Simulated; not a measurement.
# Tb4Bi4, r2SCAN +U: a self-consistent calculation at fixed positions

Program: an electronic-structure code (development build), plane waves with its own PAW datasets. The cell is strained, with displaced atoms. It was generated, and needn't be a real material.

## Input

Lengths are in Å, energies in eV and positions fractional. Keys for the starting density, mixing and convergence are left out.

```yaml
crystal:
  lattice:
    - [-3.0254, 3.100003, 6.455023]
    - [3.464748, -3.197495, 6.723443]
    - [3.163805, 3.06748, 0.085464]
  atoms:
    - { symbol: Tb, position: [0.010994, 0.994566, 0.983497], spin: 6.0 }
    - { symbol: Tb, position: [0.012536, 0.491737, 0.517268], spin: 6.0 }
    - { symbol: Tb, position: [0.492302, 0.993233, 0.49484], spin: 6.0 }
    - { symbol: Tb, position: [0.495192, 0.484582, 0.972524], spin: 6.0 }
    - { symbol: Bi, position: [0.252559, 0.231635, 0.985092] }
    - { symbol: Bi, position: [0.243893, 0.753137, 0.512548] }
    - { symbol: Bi, position: [0.75271, 0.255697, 0.531959] }
    - { symbol: Bi, position: [0.761309, 0.747117, 0.971059] }
kpoints:
  mp_grid: { grid: [3, 3, 4], shift: [0.5, 0.0, 0.0] }
magnetization:
  spin_polarized: true
scf:
  occupations: { method: fermi_dirac }
hamiltonian:
  pseudopotentials: { kind: paw }
  xc: r2scan
  hubbard:
    projectors: all-electron-ortho-atomic
    sites: [{ species: Tb, l: f, u: 7.1, j: 0.85 }]
basis:
  ecutwfc: 500
```

## Result

- Free energy: -89479.3531 eV per cell, -11184.9191 eV per atom (its zero depends on the PAW datasets)
- Energy extrapolated to zero smearing: -89479.3363 eV per cell
- Valence electrons: 136
- k-points at the start of the run: 19
- Spin: collinear, with every site's spin moment under 0.01 μB

Electrons near each atom are the smooth valence density's integral over a sphere (radii in Å: Tb 1.40, Bi 1.40). The spheres may overlap, only waves up to 11 Å⁻¹ are summed, and the values aren't ionic charges.

| Atom | Electrons |
|---|---|
| Tb 1 | 16.61 |
| Tb 2 | 16.58 |
| Tb 3 | 16.58 |
| Tb 4 | 16.57 |
| Bi 5 | 13.14 |
| Bi 6 | 13.12 |
| Bi 7 | 13.09 |
| Bi 8 | 13.06 |

Long-wave Fourier components of the smooth valence density, as its integral over the cell times exp(-iG·r), in electrons:

| h k l | d, Å | Re | Im |
|---|---|---|---|
| 0 1 0 | 7.652 | 1.18 | -1.12 |
| 1 0 0 | 7.251 | 1.41 | -3.82 |
| 1 1 0 | 6.577 | 0.00 | -0.59 |
| 1 -1 0 | 4.514 | -0.10 | -3.99 |
| 0 0 1 | 4.402 | -0.17 | 11.2 |
| 1 2 0 | 4.037 | -3.01 | -4.76 |
| 0 1 1 | 3.894 | 1.88 | -3.76 |
| 2 1 0 | 3.858 | -0.76 | -0.18 |
| 0 2 0 | 3.826 | 13.5 | 4.49 |
| 1 0 -1 | 3.768 | 1.99 | -0.75 |
| 1 0 1 | 3.758 | -1.59 | 1.52 |
| 0 1 -1 | 3.743 | 0.63 | 1.82 |
| 1 1 1 | 3.722 | 13.4 | 4.57 |
| 2 0 0 | 3.626 | 13.5 | -0.54 |

This state isn't known to be the ground state. An open f shell has many self-consistent states, and a run often ends in a higher one.
